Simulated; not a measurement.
# Fe4H4Sn4Ce4, r2SCAN: a self-consistent calculation at fixed positions

Program: an electronic-structure code (development build), plane waves with its own PAW datasets. The cell is a known structure type with other elements put in, at an estimated volume. It was generated, and needn't be a real material.

## Input

Lengths are in Å, energies in eV and positions fractional. Keys for the starting density, mixing and convergence are left out.

```yaml
crystal:
  lattice:
    - [7.22128515, 0.0, 0.0]
    - [0.0, 8.42649481, 0.0]
    - [0.0, 0.0, 4.38784308]
  atoms:
    - { symbol: Fe, position: [0.7868, 0.8999, 0.233] }
    - { symbol: Fe, position: [0.2132, 0.1001, 0.733] }
    - { symbol: Fe, position: [0.7132, 0.3999, 0.733] }
    - { symbol: Fe, position: [0.2868, 0.6001, 0.233] }
    - { symbol: H, position: [0.4325, 0.0757, 0.768] }
    - { symbol: H, position: [0.5675, 0.9243, 0.268] }
    - { symbol: H, position: [0.0675, 0.5757, 0.268] }
    - { symbol: H, position: [0.9325, 0.4243, 0.768] }
    - { symbol: Sn, position: [0.6729, 0.5753, 0.259] }
    - { symbol: Sn, position: [0.3271, 0.4247, 0.759] }
    - { symbol: Sn, position: [0.8271, 0.0753, 0.759] }
    - { symbol: Sn, position: [0.1729, 0.9247, 0.259] }
    - { symbol: Ce, position: [0.01, 0.3063, 0.211] }
    - { symbol: Ce, position: [0.99, 0.6937, 0.711] }
    - { symbol: Ce, position: [0.49, 0.8063, 0.711] }
    - { symbol: Ce, position: [0.51, 0.1937, 0.211] }
kpoints:
  mp_grid: { grid: [3, 2, 4], shift: [0.0, 0.0, 0.5] }
magnetization:
  spin_polarized: false
scf:
  occupations: { method: fermi_dirac, width: 0.0241 }
  lower_state_search: standard
hamiltonian:
  pseudopotentials: { kind: paw }
  xc: r2scan
basis:
  ecutwfc: 500
```

## Result

- Free energy: -68523.6993 eV per cell, -4282.7312 eV per atom (its zero depends on the PAW datasets)
- Energy extrapolated to zero smearing: -68523.6812 eV per cell
- Valence electrons: 172
- k-points at the start of the run: 8
- Spin: not polarised

Electrons near each atom are the smooth valence density's integral over a sphere (radii in Å: Fe 1.40, H 0.66, Sn 1.40, Ce 1.40). The spheres may overlap, only waves up to 11 Å⁻¹ are summed, and the values aren't ionic charges.

| Atom | Electrons |
|---|---|
| Fe 1 | 15.80 |
| Fe 2 | 15.80 |
| Fe 3 | 15.80 |
| Fe 4 | 15.80 |
| H 5 | 0.73 |
| H 6 | 0.73 |
| H 7 | 0.73 |
| H 8 | 0.73 |
| Sn 9 | 12.44 |
| Sn 10 | 12.44 |
| Sn 11 | 12.44 |
| Sn 12 | 12.44 |
| Ce 13 | 9.33 |
| Ce 14 | 9.33 |
| Ce 15 | 9.33 |
| Ce 16 | 9.33 |

Long-wave Fourier components of the smooth valence density, as its integral over the cell times exp(-iG·r), in electrons:

| h k l | d, Å | Re | Im |
|---|---|---|---|
| 1 1 0 | 5.483 | 15.0 | 0.00 |
| 1 -1 0 | 5.483 | 15.0 | 0.00 |
| 0 2 0 | 4.213 | 21.1 | 0.00 |
| 0 1 1 | 3.892 | 26.4 | -3.96 |
| 0 1 -1 | 3.892 | -26.4 | -3.96 |
| 1 2 0 | 3.639 | -19.8 | 0.00 |
| 1 -2 0 | 3.639 | 19.8 | 0.00 |
| 2 0 0 | 3.611 | -41.1 | 0.00 |
| 1 1 1 | 3.426 | 11.6 | 5.77 |
| 1 1 -1 | 3.426 | -11.6 | 5.77 |
| 1 -1 1 | 3.426 | 11.6 | 5.77 |
| 1 -1 -1 | 3.426 | -11.6 | 5.77 |
| 2 1 0 | 3.319 | -0.83 | 0.00 |
| 2 -1 0 | 3.319 | 0.83 | 0.00 |

This state isn't known to be the ground state.
